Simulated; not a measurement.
# Sn2Rb4Au7, a composed functional: a self-consistent calculation at fixed positions

Program: an electronic-structure code (development build), plane waves with its own PAW datasets. The cell matches entry 7209423 of the Crystallography Open Database, at 1.016 times its volume per atom.

## Input

Lengths are in Å, energies in eV and positions fractional. Keys for the starting density, mixing and convergence are left out.

```yaml
crystal:
  lattice:
    - [6.837795, 0.0, 0.0]
    - [-3.418897, 5.921705, 0.0]
    - [-3.418897, 1.973902, 9.749131]
  atoms:
    - { symbol: Sn, position: [0.4507, 0.5493, 0.3521] }
    - { symbol: Sn, position: [0.5493, 0.4507, 0.6479] }
    - { symbol: Rb, position: [0.8122, 0.1878, 0.4366] }
    - { symbol: Rb, position: [0.1878, 0.8122, 0.5634] }
    - { symbol: Au, position: [0.0, 0.0, 0.0] }
    - { symbol: Au, position: [0.7867, 0.2133, 0.7688] }
    - { symbol: Au, position: [0.7867, 0.8046, 0.7688] }
    - { symbol: Au, position: [0.1954, 0.2133, 0.7688] }
    - { symbol: Au, position: [0.2133, 0.7867, 0.2312] }
    - { symbol: Au, position: [0.8046, 0.7867, 0.2312] }
    - { symbol: Au, position: [0.2133, 0.1954, 0.2312] }
    - { symbol: Rb, position: [0.6848, 0.3152, 0.0544] }
    - { symbol: Rb, position: [0.3152, 0.6848, 0.9456] }
kpoints:
  mp_grid: { grid: [3, 3, 2], shift: [0.5, 0.5, 0.0] }
magnetization:
  spin_polarized: false
scf:
  occupations: { method: fermi_dirac }
  lower_state_search: "off"
hamiltonian:
  pseudopotentials: { kind: paw }
  xc:
    exchange: { pbe: { weight: 1.0, kappa: 1.194, mu: 0.245 } }
    correlation: pbe
basis:
  ecutwfc: 420
```

## Result

- Free energy: -117665.0583 eV per cell, -9051.1583 eV per atom (its zero depends on the PAW datasets)
- Energy extrapolated to zero smearing: -117665.0022 eV per cell
- Valence electrons: 197
- k-points at the start of the run: 8
- Spin: not polarised

Electrons near each atom are the smooth valence density's integral over a sphere (radii in Å: Sn 1.40, Rb 1.40, Au 1.40). The spheres may overlap, only waves up to 11 Å⁻¹ are summed, and the values aren't ionic charges.

| Atom | Electrons |
|---|---|
| Sn 1 | 12.40 |
| Sn 2 | 12.40 |
| Rb 3 | 7.46 |
| Rb 4 | 7.46 |
| Au 5 | 17.87 |
| Au 6 | 17.89 |
| Au 7 | 17.88 |
| Au 8 | 17.88 |
| Au 9 | 17.89 |
| Au 10 | 17.88 |
| Au 11 | 17.88 |
| Rb 12 | 7.46 |
| Rb 13 | 7.46 |

Long-wave Fourier components of the smooth valence density, as its integral over the cell times exp(-iG·r), in electrons:

| h k l | d, Å | Re | Im |
|---|---|---|---|
| 0 0 1 | 9.749 | 15.5 | 0.00 |
| 0 1 0 | 5.804 | 20.0 | 0.00 |
| 1 0 0 | 5.804 | 20.0 | 0.00 |
| 1 -1 -1 | 5.804 | 20.0 | 0.00 |
| 0 1 1 | 5.489 | 52.1 | 0.00 |
| 1 0 -1 | 5.489 | 52.1 | 0.00 |
| 1 -1 0 | 5.489 | 52.1 | 0.00 |
| 0 0 2 | 4.875 | -63.6 | 0.00 |
| 0 1 -1 | 4.602 | -6.20 | 0.00 |
| 1 0 1 | 4.602 | -6.20 | 0.00 |
| 1 -1 -2 | 4.602 | -6.17 | 0.00 |
| 0 1 2 | 4.162 | -1.03 | 0.00 |
| 1 0 -2 | 4.162 | -1.03 | 0.00 |
| 1 -1 1 | 4.162 | -1.04 | 0.00 |

This state isn't known to be the ground state.
